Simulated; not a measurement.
# Sr2Ag2Sn2, a composed functional: a self-consistent calculation at fixed positions

Program: an electronic-structure code (development build), plane waves with its own PAW datasets. The cell is a known structure type with other elements put in, at an estimated volume, with no exact symmetry. It was generated, and needn't be a real material.

## Input

Lengths are in Å, energies in eV and positions fractional. Keys for the starting density, mixing and convergence are left out.

```yaml
crystal:
  lattice:
    - [4.79063012, -0.0327533, 0.03558148]
    - [-2.4236796, 4.09177707, -0.02590806]
    - [0.06188019, -0.01630141, 8.32555222]
  atoms:
    - { symbol: Sr, position: [0.02209, 0.991679, 0.009531] }
    - { symbol: Sr, position: [0.022479, 0.028091, 0.492074] }
    - { symbol: Ag, position: [0.348623, 0.671554, 0.252293] }
    - { symbol: Ag, position: [0.663742, 0.337696, 0.784128] }
    - { symbol: Sn, position: [0.342245, 0.692092, 0.770117] }
    - { symbol: Sn, position: [0.687698, 0.364407, 0.254653] }
kpoints:
  mp_grid: { grid: [5, 5, 2], shift: [0.5, 0.0, 0.0] }
magnetization:
  spin_polarized: false
scf:
  occupations: { method: fermi_dirac, width: 0.0914 }
  lower_state_search: "off"
hamiltonian:
  pseudopotentials: { kind: paw }
  xc:
    exchange: { pbe: { weight: 1.0, kappa: 0.694, mu: 0.111 } }
    correlation: pbesol
basis:
  ecutwfc: 420
```

## Result

- Free energy: -33867.5866 eV per cell, -5644.5978 eV per atom (its zero depends on the PAW datasets)
- Energy extrapolated to zero smearing: -33867.5228 eV per cell
- Valence electrons: 86
- k-points at the start of the run: 26
- Spin: not polarised

Electrons near each atom are the smooth valence density's integral over a sphere (radii in Å: Sr 1.40, Ag 1.40, Sn 1.40). The spheres may overlap, only waves up to 11 Å⁻¹ are summed, and the values aren't ionic charges.

| Atom | Electrons |
|---|---|
| Sr 1 | 8.07 |
| Sr 2 | 8.02 |
| Ag 3 | 18.15 |
| Ag 4 | 18.13 |
| Sn 5 | 12.33 |
| Sn 6 | 12.37 |

Long-wave Fourier components of the smooth valence density, as its integral over the cell times exp(-iG·r), in electrons:

| h k l | d, Å | Re | Im |
|---|---|---|---|
| 0 0 1 | 8.325 | 4.83 | -1.47 |
| 0 0 2 | 4.162 | -36.7 | 9.83 |
| 1 -1 0 | 4.155 | -11.8 | -1.75 |
| 1 0 0 | 4.105 | -13.7 | -0.20 |
| 0 1 0 | 4.075 | -13.0 | 1.51 |
| 1 -1 1 | 3.740 | 7.06 | -5.04 |
| 1 0 1 | 3.697 | -8.99 | 0.46 |
| 1 -1 -1 | 3.696 | -11.0 | -0.92 |
| 1 0 -1 | 3.666 | 5.01 | 2.59 |
| 0 1 -1 | 3.666 | -10.1 | -1.91 |
| 0 1 1 | 3.655 | 6.84 | 1.59 |
| 1 -1 2 | 2.962 | 30.7 | -4.93 |
| 1 0 2 | 2.939 | 26.2 | -5.94 |
| 1 -1 -2 | 2.919 | 24.5 | 3.08 |

This state isn't known to be the ground state.
